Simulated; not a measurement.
# Cu2FeSnS4, PBE +U: a self-consistent calculation at fixed positions

Program: an electronic-structure code (development build), plane waves with its own PAW datasets. The cell is strained, with displaced atoms. It was generated, and needn't be a real material.

## Input

Lengths are in Å, energies in eV and positions fractional. Keys for the starting density, mixing and convergence are left out.

```yaml
crystal:
  lattice:
    - [-0.066558, 5.402813, 0.049269]
    - [5.493418, -0.066558, 0.0082]
    - [2.70536, 2.61964, -5.284521]
  atoms:
    - { symbol: Cu, position: [0.749385, 0.242037, 0.521065] }
    - { symbol: Cu, position: [0.247602, 0.730471, 0.537284] }
    - { symbol: Fe, position: [0.998296, 0.987158, 0.969097] }
    - { symbol: Sn, position: [0.491141, 0.485068, 0.984822] }
    - { symbol: S, position: [0.623401, 0.597234, 0.281994] }
    - { symbol: S, position: [0.351208, 0.862716, 0.723874] }
    - { symbol: S, position: [0.112998, 0.102906, 0.26119] }
    - { symbol: S, position: [0.912565, 0.363548, 0.728166] }
kpoints:
  mp_grid: { grid: [4, 4, 4], shift: [0.5, 0.0, 0.0] }
magnetization:
  spin_polarized: true
scf:
  occupations: { method: fermi_dirac }
hamiltonian:
  pseudopotentials: { kind: paw }
  xc: pbe
  hubbard:
    projectors: all-electron-ortho-atomic
    sites:
      - { species: Cu, l: d, u_eff: 2.14 }
      - { species: Fe, l: d, u_eff: 1.86 }
    double_counting: amf
basis:
  ecutwfc: 420
```

## Result

- Free energy: -27365.0838 eV per cell, -3420.6355 eV per atom (its zero depends on the PAW datasets)
- Energy extrapolated to zero smearing: -27365.0668 eV per cell
- Valence electrons: 92
- k-points at the start of the run: 32
- Spin: collinear
- Total spin moment of the cell: about 3.9 μB

Electrons near each atom are the smooth valence density's integral over a sphere (radii in Å: Cu 1.40, Fe 1.40, Sn 1.40, S 1.32). The spheres may overlap, only waves up to 11 Å⁻¹ are summed, and the values aren't ionic charges. The spin moments are the program's own, from other spheres that don't overlap.

| Atom | Electrons | Spin moment, μB |
|---|---|---|
| Cu 1 | 18.78 | 0.08 |
| Cu 2 | 19.26 | 0.06 |
| Fe 3 | 15.48 | 2.96 |
| Sn 4 | 12.30 | 0.01 |
| S 5 | 5.39 | 0.06 |
| S 6 | 5.91 | 0.04 |
| S 7 | 5.41 | 0.06 |
| S 8 | 5.61 | 0.05 |

Long-wave Fourier components of the smooth valence density, as the integral over the cell of the density times exp(-iG·r), in electrons:

| h k l | d, Å | Re | Im |
|---|---|---|---|
| 0 0 1 | 5.313 | -11.4 | 10.0 |
| 0 1 0 | 4.886 | 1.54 | -0.15 |
| 0 1 1 | 4.872 | 2.28 | 1.36 |
| 1 0 0 | 4.851 | 4.41 | -1.48 |
| 1 0 1 | 4.779 | 5.92 | 1.63 |
| 1 -1 0 | 3.899 | -9.35 | 1.21 |
| 1 1 1 | 3.805 | -10.5 | 9.54 |
| 1 -1 -1 | 3.160 | 50.6 | 10.2 |
| 1 -1 1 | 3.127 | 47.2 | -16.7 |
| 1 1 0 | 3.116 | 50.5 | -5.93 |
| 1 1 2 | 3.071 | 44.9 | 10.6 |
| 1 0 -1 | 2.987 | 0.84 | -2.70 |
| 0 1 -1 | 2.981 | 6.02 | -0.83 |
| 0 1 2 | 2.972 | 3.89 | 1.87 |

This state isn't known to be the ground state.
